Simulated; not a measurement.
# Re2S4, PBE: a self-consistent calculation at fixed positions

Program: an electronic-structure code (development build), plane waves with its own PAW datasets. The cell is a known structure type with other elements put in, at an estimated volume. It was generated, and needn't be a real material.

## Input

Lengths are in Å, energies in eV and positions fractional. Keys for the starting density, mixing and convergence are left out.

```yaml
crystal:
  lattice:
    - [1.561721, 2.704978, 0.0]
    - [-1.561721, 2.704978, 0.0]
    - [0.0, 0.0, 12.206699]
  atoms:
    - { symbol: Re, position: [0.33333, 0.33334, 0.25] }
    - { symbol: Re, position: [0.66666, 0.66667, 0.75] }
    - { symbol: S, position: [0.33333, 0.33334, 0.6225] }
    - { symbol: S, position: [0.66666, 0.66667, 0.1225] }
    - { symbol: S, position: [0.33333, 0.33334, 0.8775] }
    - { symbol: S, position: [0.66667, 0.66667, 0.3775] }
kpoints:
  mp_grid: { grid: [7, 7, 2], shift: [0.0, 0.0, 0.5] }
magnetization:
  spin_polarized: false
scf:
  occupations: { method: cold, width: 0.0952 }
  lower_state_search: "off"
hamiltonian:
  pseudopotentials: { kind: paw }
  xc: pbe
total_charge: -1
basis:
  ecutwfc: 420
```

## Result

- Free energy: -25332.2467 eV per cell, -4222.0411 eV per atom (its zero depends on the PAW datasets)
- Energy extrapolated to zero smearing: -25332.2415 eV per cell
- Valence electrons: 55
- k-points at the start of the run: 8
- Spin: not polarised

Electrons near each atom are the smooth valence density's integral over a sphere (radii in Å: Re 1.40, S 1.32). The spheres may overlap, only waves up to 11 Å⁻¹ are summed, and the values aren't ionic charges.

| Atom | Electrons |
|---|---|
| Re 1 | 14.12 |
| Re 2 | 14.12 |
| S 3 | 5.66 |
| S 4 | 5.66 |
| S 5 | 5.66 |
| S 6 | 5.66 |

Long-wave Fourier components of the smooth valence density, as its integral over the cell times exp(-iG·r), in electrons:

| h k l | d, Å | Re | Im |
|---|---|---|---|
| 0 0 2 | 6.103 | -24.9 | 0.00 |
| 0 0 4 | 3.052 | 6.22 | 0.00 |
| 0 1 0 | 2.705 | -11.7 | 0.00 |
| 1 0 0 | 2.705 | -11.7 | 0.00 |
| 1 1 0 | 2.705 | -11.7 | 0.00 |
| 0 1 1 | 2.641 | -7.36 | 0.00 |
| 0 1 -1 | 2.641 | 7.36 | 0.00 |
| 1 0 1 | 2.641 | -7.36 | 0.00 |
| 1 0 -1 | 2.641 | 7.36 | 0.00 |
| 1 1 1 | 2.641 | 7.36 | 0.00 |
| 1 1 -1 | 2.641 | -7.36 | 0.00 |
| 0 1 2 | 2.473 | 6.33 | 0.00 |
| 0 1 -2 | 2.473 | 6.33 | 0.00 |
| 1 0 2 | 2.473 | 6.33 | 0.00 |

This state isn't known to be the ground state.
